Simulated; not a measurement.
# Cs2Ag5Se4N, PBE: a self-consistent calculation at fixed positions

Program: an electronic-structure code (development build), plane waves with its own PAW datasets. The cell is a crystal's, with a point defect. It was generated, and needn't be a real material.

## Input

Lengths are in Å, energies in eV and positions fractional. Keys for the starting density, mixing and convergence are left out.

```yaml
crystal:
  lattice:
    - [0.104574, 4.6226, 0.051476]
    - [8.381862, -2.114185, 0.035244]
    - [3.462606, -0.014986, -8.066945]
  atoms:
    - { symbol: Cs, position: [0.139721, 0.280577, 0.939326] }
    - { symbol: Cs, position: [0.831272, 0.746371, 0.038617] }
    - { symbol: Ag, position: [0.604245, 0.200351, 0.352196] }
    - { symbol: Ag, position: [0.429169, 0.805256, 0.661775] }
    - { symbol: Se, position: [0.536031, 0.042404, 0.786166] }
    - { symbol: Se, position: [0.464133, 0.96089, 0.220308] }
    - { symbol: "N", position: [0.063109, 0.098795, 0.61875] }
    - { symbol: Ag, position: [0.940828, 0.91225, 0.391217] }
    - { symbol: Se, position: [0.213037, 0.394106, 0.318918] }
    - { symbol: Se, position: [0.797499, 0.613441, 0.688208] }
    - { symbol: Ag, position: [0.714145, 0.380419, 0.552126] }
    - { symbol: Ag, position: [0.277807, 0.61902, 0.433559] }
kpoints:
  mp_grid: { grid: [4, 3, 3], shift: [0.5, 0.5, 0.0] }
magnetization:
  spin_polarized: false
scf:
  occupations: { method: fermi_dirac }
  lower_state_search: "off"
hamiltonian:
  pseudopotentials: { kind: paw }
  xc: pbe
basis:
  ecutwfc: 420
```

## Result

- Free energy: -71553.8785 eV per cell, -5962.8232 eV per atom (its zero depends on the PAW datasets)
- Energy extrapolated to zero smearing: -71553.8010 eV per cell
- Valence electrons: 182
- k-points at the start of the run: 18
- Spin: not polarised

Electrons near each atom are the smooth valence density's integral over a sphere (radii in Å: Cs 1.40, Ag 1.40, Se 1.40, N 1.02). The spheres may overlap, only waves up to 11 Å⁻¹ are summed, and the values aren't ionic charges.

| Atom | Electrons |
|---|---|
| Cs 1 | 6.70 |
| Cs 2 | 6.71 |
| Ag 3 | 17.96 |
| Ag 4 | 17.99 |
| Se 5 | 14.79 |
| Se 6 | 14.98 |
| N 7 | 4.18 |
| Ag 8 | 17.95 |
| Se 9 | 14.92 |
| Se 10 | 14.96 |
| Ag 11 | 17.98 |
| Ag 12 | 18.03 |

Long-wave Fourier components of the smooth valence density, as its integral over the cell times exp(-iG·r), in electrons:

| h k l | d, Å | Re | Im |
|---|---|---|---|
| 0 0 1 | 8.090 | -62.2 | -7.51 |
| 0 1 0 | 7.767 | 8.80 | 6.69 |
| 0 1 1 | 7.161 | 0.13 | -8.52 |
| 0 1 -1 | 4.756 | 31.2 | 2.22 |
| 1 0 0 | 4.490 | -27.2 | 7.04 |
| 1 -1 0 | 4.366 | -28.3 | 0.83 |
| 0 1 2 | 4.345 | -4.25 | 5.12 |
| 0 2 1 | 4.193 | 18.5 | -12.9 |
| 1 0 1 | 4.085 | -15.8 | -10.9 |
| 1 -1 -1 | 4.071 | -0.84 | 7.06 |
| 0 0 2 | 4.045 | -18.9 | 16.3 |
| 0 2 0 | 3.883 | 4.74 | 11.1 |
| 1 0 -1 | 3.784 | 21.9 | 2.49 |
| 1 -1 1 | 3.648 | 20.5 | -2.41 |

This state isn't known to be the ground state.
